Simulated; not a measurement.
# Ni2Ti4O8, r2SCAN: a self-consistent calculation at fixed positions

Program: an electronic-structure code (development build), plane waves with its own PAW datasets. The cell is a known structure type with other elements put in, at an estimated volume. It was generated, and needn't be a real material.

## Input

Lengths are in Å, energies in eV and positions fractional. Keys for the starting density, mixing and convergence are left out.

```yaml
crystal:
  lattice:
    - [0.0, 4.197708, 4.197708]
    - [4.197708, 0.0, 4.197708]
    - [4.197708, 4.197708, 0.0]
  atoms:
    - { symbol: Ni, position: [0.375, 0.375, 0.375] }
    - { symbol: Ni, position: [0.625, 0.625, 0.625] }
    - { symbol: Ti, position: [0.0, 0.0, 0.5] }
    - { symbol: Ti, position: [0.0, 0.5, 0.0] }
    - { symbol: Ti, position: [0.0, 0.0, 0.0] }
    - { symbol: Ti, position: [0.5, 0.0, 0.0] }
    - { symbol: O, position: [0.2386, 0.2385, 0.2385] }
    - { symbol: O, position: [0.2156, 0.7615, 0.7614] }
    - { symbol: O, position: [0.2385, 0.2386, 0.7844] }
    - { symbol: O, position: [0.7615, 0.2156, 0.7615] }
    - { symbol: O, position: [0.7844, 0.2385, 0.2385] }
    - { symbol: O, position: [0.7615, 0.7614, 0.7615] }
    - { symbol: O, position: [0.2385, 0.7844, 0.2386] }
    - { symbol: O, position: [0.7614, 0.7615, 0.2156] }
kpoints:
  mp_grid: { grid: [4, 4, 4], shift: [0.0, 0.0, 0.0] }
magnetization:
  spin_polarized: false
scf:
  occupations: { method: gaussian, width: 0.0113 }
  lower_state_search: "off"
hamiltonian:
  pseudopotentials: { kind: paw }
  xc: r2scan
total_charge: -1
basis:
  ecutwfc: 500
```

## Result

- Free energy: -26258.2789 eV per cell, -1875.5913 eV per atom (its zero depends on the PAW datasets)
- Energy extrapolated to zero smearing: -26258.2778 eV per cell
- Valence electrons: 133
- k-points at the start of the run: 13
- Spin: not polarised

Electrons near each atom are the smooth valence density's integral over a sphere (radii in Å: Ni 1.38, Ti 1.40, O 0.95). The spheres may overlap, only waves up to 11 Å⁻¹ are summed, and the values aren't ionic charges.

| Atom | Electrons |
|---|---|
| Ni 1 | 17.94 |
| Ni 2 | 17.94 |
| Ti 3 | 11.83 |
| Ti 4 | 11.83 |
| Ti 5 | 11.83 |
| Ti 6 | 11.83 |
| O 7 | 5.82 |
| O 8 | 5.82 |
| O 9 | 5.82 |
| O 10 | 5.82 |
| O 11 | 5.82 |
| O 12 | 5.82 |
| O 13 | 5.82 |
| O 14 | 5.82 |

Long-wave Fourier components of the smooth valence density, as its integral over the cell times exp(-iG·r), in electrons:

| h k l | d, Å | Re | Im |
|---|---|---|---|
| 0 0 1 | 4.847 | 1.10 | 0.00 |
| 0 1 0 | 4.847 | 1.10 | 0.00 |
| 1 0 0 | 4.847 | 1.10 | 0.00 |
| 1 1 1 | 4.847 | -1.10 | 0.00 |
| 0 1 -1 | 2.968 | 27.9 | 0.00 |
| 1 0 -1 | 2.968 | 27.9 | 0.00 |
| 1 1 2 | 2.968 | -27.9 | 0.00 |
| 1 2 1 | 2.968 | -27.9 | 0.00 |
| 1 -1 0 | 2.968 | 27.9 | 0.00 |
| 2 1 1 | 2.968 | -27.9 | 0.00 |
| 1 1 -1 | 2.531 | -29.0 | 0.00 |
| 1 2 0 | 2.531 | 29.0 | 0.00 |
| 1 2 2 | 2.531 | 29.0 | 0.00 |
| 2 1 0 | 2.531 | 29.0 | 0.00 |

This state isn't known to be the ground state.
